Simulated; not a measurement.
# NiCl, r2SCAN: a self-consistent calculation at fixed positions

Program: an electronic-structure code (development build), plane waves with its own PAW datasets. The cell is a known structure type with other elements put in, then strained and with its atoms displaced. It was generated, and needn't be a real material.

## Input

Lengths are in Å, energies in eV and positions fractional. Keys for the starting density, mixing and convergence are left out.

```yaml
crystal:
  lattice:
    - [-0.019986, 2.828922, 2.809762]
    - [2.907195, -0.087569, 2.877345]
    - [2.84766, 2.836971, -0.028034]
  atoms:
    - { symbol: Ni, position: [0.061689, 0.066267, 0.99653] }
    - { symbol: Cl, position: [0.570756, 0.387256, 0.460097] }
kpoints:
  mp_grid: { grid: [6, 5, 5], shift: [0.5, 0.5, 0.0] }
magnetization:
  spin_polarized: false
scf:
  occupations: { method: fermi_dirac }
  lower_state_search: "off"
hamiltonian:
  pseudopotentials: { kind: paw }
  xc: r2scan
basis:
  ecutwfc: 500
```

## Result

- Free energy: -6928.1682 eV per cell, -3464.0841 eV per atom (its zero depends on the PAW datasets)
- Energy extrapolated to zero smearing: -6928.0829 eV per cell
- Valence electrons: 25
- k-points at the start of the run: 75
- Spin: not polarised

Electrons near each atom are the smooth valence density's integral over a sphere (radii in Å: Ni 1.38, Cl 1.28). The spheres may overlap, only waves up to 11 Å⁻¹ are summed, and the values aren't ionic charges.

| Atom | Electrons |
|---|---|
| Ni 1 | 17.01 |
| Cl 2 | 6.19 |

Long-wave Fourier components of the smooth valence density, as its integral over the cell times exp(-iG·r), in electrons:

| h k l | d, Å | Re | Im |
|---|---|---|---|
| 0 1 0 | 3.401 | 9.99 | -8.52 |
| 0 0 1 | 3.309 | 10.3 | -0.69 |
| 1 0 0 | 3.296 | 9.56 | -3.64 |
| 1 1 1 | 3.266 | 6.59 | -11.9 |
| 0 1 1 | 2.886 | 14.2 | -2.51 |
| 1 0 1 | 2.875 | 15.6 | -5.39 |
| 1 1 0 | 2.856 | 12.3 | -8.76 |
| 1 -1 0 | 2.065 | 11.5 | -1.04 |
| 0 1 -1 | 2.061 | 11.2 | -3.98 |
| 1 2 1 | 2.044 | 4.38 | -8.74 |
| 1 0 -1 | 2.017 | 11.0 | -5.20 |
| 1 1 2 | 2.010 | 8.72 | -6.44 |
| 2 1 1 | 1.994 | 5.46 | -9.68 |
| 1 -1 1 | 1.765 | 9.06 | 1.13 |

This state isn't known to be the ground state.
